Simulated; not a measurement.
# B2Ru2Lu, revPBE: a self-consistent calculation at fixed positions

Program: an electronic-structure code (development build), plane waves with its own PAW datasets. The cell is a known structure type with other elements put in, at an estimated volume. It was generated, and needn't be a real material.

## Input

Lengths are in Å, energies in eV and positions fractional. Keys for the starting density, mixing and convergence are left out.

```yaml
crystal:
  lattice:
    - [0.0, 3.629977, 0.0]
    - [3.629977, 0.0, 0.0]
    - [1.814989, 1.814989, -4.905055]
  atoms:
    - { symbol: B, position: [0.375, 0.375, 0.25] }
    - { symbol: B, position: [0.625, 0.625, 0.75] }
    - { symbol: Ru, position: [0.75, 0.25, 0.5] }
    - { symbol: Ru, position: [0.25, 0.75, 0.5] }
    - { symbol: Lu, position: [0.0, 0.0, 0.0] }
kpoints:
  mp_grid: { grid: [5, 5, 4], shift: [0.5, 0.5, 0.5] }
magnetization:
  spin_polarized: false
scf:
  occupations: { method: fermi_dirac, width: 0.0405 }
  lower_state_search: "off"
hamiltonian:
  pseudopotentials: { kind: paw }
  xc: revpbe
basis:
  ecutwfc: 420
```

## Result

- Free energy: -26824.0975 eV per cell, -5364.8195 eV per atom (its zero depends on the PAW datasets)
- Energy extrapolated to zero smearing: -26824.0855 eV per cell
- Valence electrons: 63
- k-points at the start of the run: 30
- Spin: not polarised

Electrons near each atom are the smooth valence density's integral over a sphere (radii in Å: B 1.15, Ru 1.40, Lu 1.40). The spheres may overlap, only waves up to 11 Å⁻¹ are summed, and the values aren't ionic charges.

| Atom | Electrons |
|---|---|
| B 1 | 2.98 |
| B 2 | 2.98 |
| Ru 3 | 15.75 |
| Ru 4 | 15.75 |
| Lu 5 | 22.92 |

Long-wave Fourier components of the smooth valence density, as the integral over the cell of the density times exp(-iG·r), in electrons:

| h k l | d, Å | Re | Im |
|---|---|---|---|
| 0 0 1 | 4.905 | -5.01 | 0.00 |
| 0 1 0 | 3.404 | 16.1 | 0.00 |
| 1 0 0 | 3.404 | 16.1 | 0.00 |
| 0 1 1 | 3.404 | 16.1 | 0.00 |
| 1 0 1 | 3.404 | 16.1 | 0.00 |
| 1 1 1 | 2.567 | 1.21 | 0.00 |
| 1 -1 0 | 2.567 | 1.21 | 0.00 |
| 0 0 2 | 2.453 | 28.6 | 0.00 |
| 0 1 -1 | 2.430 | 16.2 | 0.00 |
| 1 0 -1 | 2.430 | 16.2 | 0.00 |
| 0 1 2 | 2.430 | 16.2 | 0.00 |
| 1 0 2 | 2.430 | 16.2 | 0.00 |
| 1 1 0 | 2.274 | 28.1 | 0.00 |
| 1 -1 1 | 2.274 | 28.1 | 0.00 |

This state isn't known to be the ground state.
